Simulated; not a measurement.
# O8As4I4, r2SCAN: a self-consistent calculation at fixed positions

Program: an electronic-structure code (development build), plane waves with its own PAW datasets. The cell is a known structure type with other elements put in, then strained and with its atoms displaced. It was generated, and needn't be a real material.

## Input

Lengths are in Å, energies in eV and positions fractional. Keys for the starting density, mixing and convergence are left out.

```yaml
crystal:
  lattice:
    - [7.230355, 0.131308, 0.010943]
    - [0.139495, 7.670181, 0.016258]
    - [0.008115, 0.011348, 5.339917]
  atoms:
    - { symbol: O, position: [0.276192, 0.067392, 0.229535] }
    - { symbol: O, position: [0.745856, 0.957431, 0.74079] }
    - { symbol: O, position: [0.25301, 0.459299, 0.728945] }
    - { symbol: O, position: [0.732412, 0.568382, 0.24132] }
    - { symbol: As, position: [0.147381, 0.855778, 0.258918] }
    - { symbol: As, position: [0.864177, 0.109776, 0.746314] }
    - { symbol: As, position: [0.159523, 0.628264, 0.719292] }
    - { symbol: As, position: [0.853175, 0.364484, 0.240713] }
    - { symbol: I, position: [0.328148, 0.406527, 0.253942] }
    - { symbol: I, position: [0.62985, 0.617612, 0.753041] }
    - { symbol: I, position: [0.369463, 0.122601, 0.757817] }
    - { symbol: I, position: [0.644759, 0.913054, 0.287848] }
    - { symbol: O, position: [0.270221, 0.733158, 0.978794] }
    - { symbol: O, position: [0.750152, 0.231841, 0.505888] }
    - { symbol: O, position: [0.739512, 0.252215, 0.006896] }
    - { symbol: O, position: [0.246816, 0.77627, 0.482686] }
kpoints:
  mp_grid: { grid: [3, 3, 4], shift: [0.0, 0.0, 0.5] }
magnetization:
  spin_polarized: false
scf:
  occupations: { method: fermi_dirac }
  lower_state_search: "off"
hamiltonian:
  pseudopotentials: { kind: paw }
  xc: r2scan
basis:
  ecutwfc: 500
```

## Result

- Free energy: -54097.5217 eV per cell, -3381.0951 eV per atom (its zero depends on the PAW datasets)
- Energy extrapolated to zero smearing: -54097.3124 eV per cell
- Valence electrons: 176
- k-points at the start of the run: 18
- Spin: not polarised

Electrons near each atom are the smooth valence density's integral over a sphere (radii in Å: O 0.95, As 1.40, I 1.40). The spheres may overlap, only waves up to 11 Å⁻¹ are summed, and the values aren't ionic charges.

| Atom | Electrons |
|---|---|
| O 1 | 5.52 |
| O 2 | 6.07 |
| O 3 | 6.16 |
| O 4 | 5.61 |
| As 5 | 15.69 |
| As 6 | 16.19 |
| As 7 | 16.56 |
| As 8 | 15.06 |
| I 9 | 14.88 |
| I 10 | 14.84 |
| I 11 | 14.83 |
| I 12 | 14.82 |
| O 13 | 5.71 |
| O 14 | 5.75 |
| O 15 | 5.75 |
| O 16 | 6.12 |

Long-wave Fourier components of the smooth valence density, as its integral over the cell times exp(-iG·r), in electrons:

| h k l | d, Å | Re | Im |
|---|---|---|---|
| 0 1 0 | 7.666 | 1.41 | 0.77 |
| 1 0 0 | 7.227 | -7.44 | -2.57 |
| 1 1 0 | 5.357 | 16.7 | 6.75 |
| 0 0 1 | 5.340 | -5.37 | 0.38 |
| 1 -1 0 | 5.166 | -17.5 | 8.37 |
| 0 1 1 | 4.390 | -3.85 | -2.98 |
| 0 1 -1 | 4.373 | -1.83 | -5.46 |
| 1 0 1 | 4.301 | -1.61 | -2.48 |
| 1 0 -1 | 4.289 | -0.76 | 3.34 |
| 0 2 0 | 3.833 | 4.80 | -5.27 |
| 1 1 1 | 3.791 | -13.0 | -3.39 |
| 1 1 -1 | 3.772 | 14.5 | -7.90 |
| 1 -1 -1 | 3.714 | 16.0 | -9.29 |
| 1 -1 1 | 3.711 | -12.0 | 0.81 |

This state isn't known to be the ground state.
